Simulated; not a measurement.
# PaNa3F8, r2SCAN: a self-consistent calculation at fixed positions

Program: an electronic-structure code (development build), plane waves with its own PAW datasets. The cell is strained, with displaced atoms. It was generated, and needn't be a real material.

## Input

Lengths are in Å, energies in eV and positions fractional. Keys for the starting density, mixing and convergence are left out.

```yaml
crystal:
  lattice:
    - [-0.111095, 5.675053, 0.083885]
    - [5.680964, -0.111095, -0.122548]
    - [2.907304, 2.698217, -5.486175]
  atoms:
    - { symbol: Pa, position: [0.96065, 0.015749, 0.996247] }
    - { symbol: Na, position: [0.744045, 0.21142, 0.491761] }
    - { symbol: Na, position: [0.211188, 0.74788, 0.476563] }
    - { symbol: F, position: [0.310222, 0.32432, 0.791265] }
    - { symbol: F, position: [0.331427, 0.822759, 0.783333] }
    - { symbol: F, position: [0.869918, 0.861068, 0.819597] }
    - { symbol: F, position: [0.860721, 0.320079, 0.776171] }
    - { symbol: F, position: [0.675975, 0.156354, 0.234149] }
    - { symbol: F, position: [0.65631, 0.658862, 0.158146] }
    - { symbol: F, position: [0.145801, 0.63461, 0.232274] }
    - { symbol: F, position: [0.11191, 0.152442, 0.195861] }
    - { symbol: Na, position: [0.525269, 0.567598, 0.949224] }
kpoints:
  mp_grid: { grid: [4, 4, 4], shift: [0.5, 0.0, 0.5] }
magnetization:
  spin_polarized: false
scf:
  occupations: { method: fermi_dirac }
  lower_state_search: "off"
hamiltonian:
  pseudopotentials: { kind: paw }
  xc: r2scan
basis:
  ecutwfc: 500
```

## Result

- Free energy: -24617.1833 eV per cell, -2051.4319 eV per atom (its zero depends on the PAW datasets)
- Energy extrapolated to zero smearing: -24617.1833 eV per cell
- Valence electrons: 96
- k-points at the start of the run: 32
- Spin: not polarised

Electrons near each atom are the smooth valence density's integral over a sphere (radii in Å: Pa 1.40, Na 1.40, F 0.96). The spheres may overlap, only waves up to 11 Å⁻¹ are summed, and the values aren't ionic charges.

| Atom | Electrons |
|---|---|
| Pa 1 | 10.03 |
| Na 2 | 8.32 |
| Na 3 | 8.25 |
| F 4 | 6.76 |
| F 5 | 6.72 |
| F 6 | 6.89 |
| F 7 | 6.82 |
| F 8 | 6.75 |
| F 9 | 6.80 |
| F 10 | 6.71 |
| F 11 | 6.75 |
| Na 12 | 8.60 |

Long-wave Fourier components of the smooth valence density, as its integral over the cell times exp(-iG·r), in electrons:

| h k l | d, Å | Re | Im |
|---|---|---|---|
| 0 0 1 | 5.461 | 14.9 | 1.37 |
| 0 1 1 | 5.126 | 0.15 | 3.35 |
| 1 0 0 | 5.093 | 7.46 | 3.11 |
| 1 0 1 | 4.974 | 2.71 | 1.91 |
| 0 1 0 | 4.949 | 3.76 | 1.40 |
| 1 -1 0 | 4.089 | -0.94 | 9.20 |
| 1 1 1 | 3.936 | 0.18 | -8.44 |
| 1 -1 -1 | 3.358 | 30.9 | 0.24 |
| 1 1 2 | 3.208 | 11.0 | 6.92 |
| 1 -1 1 | 3.195 | 29.7 | 9.00 |
| 1 1 0 | 3.178 | 26.3 | 0.29 |
| 0 1 2 | 3.126 | -2.10 | 4.95 |
| 1 0 -1 | 3.105 | -4.02 | 5.73 |
| 1 0 2 | 3.024 | -1.34 | 3.73 |

This state isn't known to be the ground state.
